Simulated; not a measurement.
# Hg2Nd2, r2SCAN +U: a self-consistent calculation at fixed positions

Program: an electronic-structure code (development build), plane waves with its own PAW datasets. The cell matches entry 1523853 of the Crystallography Open Database, at 1.022 times its volume per atom.

## Input

Lengths are in Å, energies in eV and positions fractional. Keys for the starting density, mixing and convergence are left out.

```yaml
crystal:
  lattice:
    - [3.80650092, 3.80650092, 0.0]
    - [0.0, 3.80650092, 3.80650092]
    - [3.80650092, 0.0, 3.80650092]
  atoms:
    - { symbol: Hg, position: [0.0, 0.0, 0.0], spin: 0.0 }
    - { symbol: Hg, position: [0.5, 0.5, 0.5], spin: 0.0 }
    - { symbol: Nd, position: [0.25, 0.25, 0.25], spin: 3.0 }
    - { symbol: Nd, position: [0.75, 0.75, 0.75], spin: 3.0 }
kpoints:
  mp_grid: { grid: [4, 4, 4], shift: [0.0, 0.0, 0.0] }
magnetization:
  spin_polarized: true
scf:
  occupations: { method: fermi_dirac }
hamiltonian:
  pseudopotentials: { kind: paw }
  xc: r2scan
  hubbard:
    projectors: all-electron-ortho-atomic
    sites: [{ species: Nd, l: f, u_eff: 7.48 }]
basis:
  ecutwfc: 500
```

## Result

- Free energy: -42347.6291 eV per cell, -10586.9073 eV per atom (its zero depends on the PAW datasets)
- Energy extrapolated to zero smearing: -42347.5840 eV per cell
- Valence electrons: 68
- k-points at the start of the run: 36 (the crystal's symmetry wasn't imposed)
- Spin: collinear
- Total spin moment of the cell: about 7.5 μB

Electrons near each atom are the smooth valence density's integral over a sphere (radii in Å: Hg 1.40, Nd 1.40). The spheres may overlap, only waves up to 11 Å⁻¹ are summed, and the values aren't ionic charges. The spin moments are the program's own, from other spheres that don't overlap.

| Atom | Electrons | Spin moment, μB |
|---|---|---|
| Hg 1 | 18.68 | 0.05 |
| Hg 2 | 18.68 | 0.05 |
| Nd 3 | 11.42 | 3.33 |
| Nd 4 | 11.42 | 3.33 |

Long-wave Fourier components of the smooth valence density, as its integral over the cell times exp(-iG·r), in electrons:

| h k l | d, Å | Re | Im |
|---|---|---|---|
| 0 1 1 | 3.807 | 13.0 | 0.00 |
| 1 0 1 | 3.807 | 13.0 | 0.00 |
| 1 1 0 | 3.807 | 13.0 | 0.00 |
| 0 1 -1 | 2.692 | 33.7 | 0.00 |
| 1 0 -1 | 2.692 | 33.7 | 0.00 |
| 1 1 2 | 2.692 | 33.7 | 0.00 |
| 1 2 1 | 2.692 | 33.7 | 0.00 |
| 1 -1 0 | 2.692 | 33.7 | 0.00 |
| 2 1 1 | 2.692 | 33.7 | 0.00 |
| 0 0 2 | 2.198 | 9.81 | 0.00 |
| 0 2 0 | 2.198 | 9.79 | 0.00 |
| 2 0 0 | 2.198 | 9.81 | 0.00 |
| 2 2 2 | 2.198 | 9.81 | 0.00 |
| 0 2 2 | 1.903 | 19.8 | 0.00 |

This state isn't known to be the ground state. An open f shell has many self-consistent states, and a run often ends in a higher one.
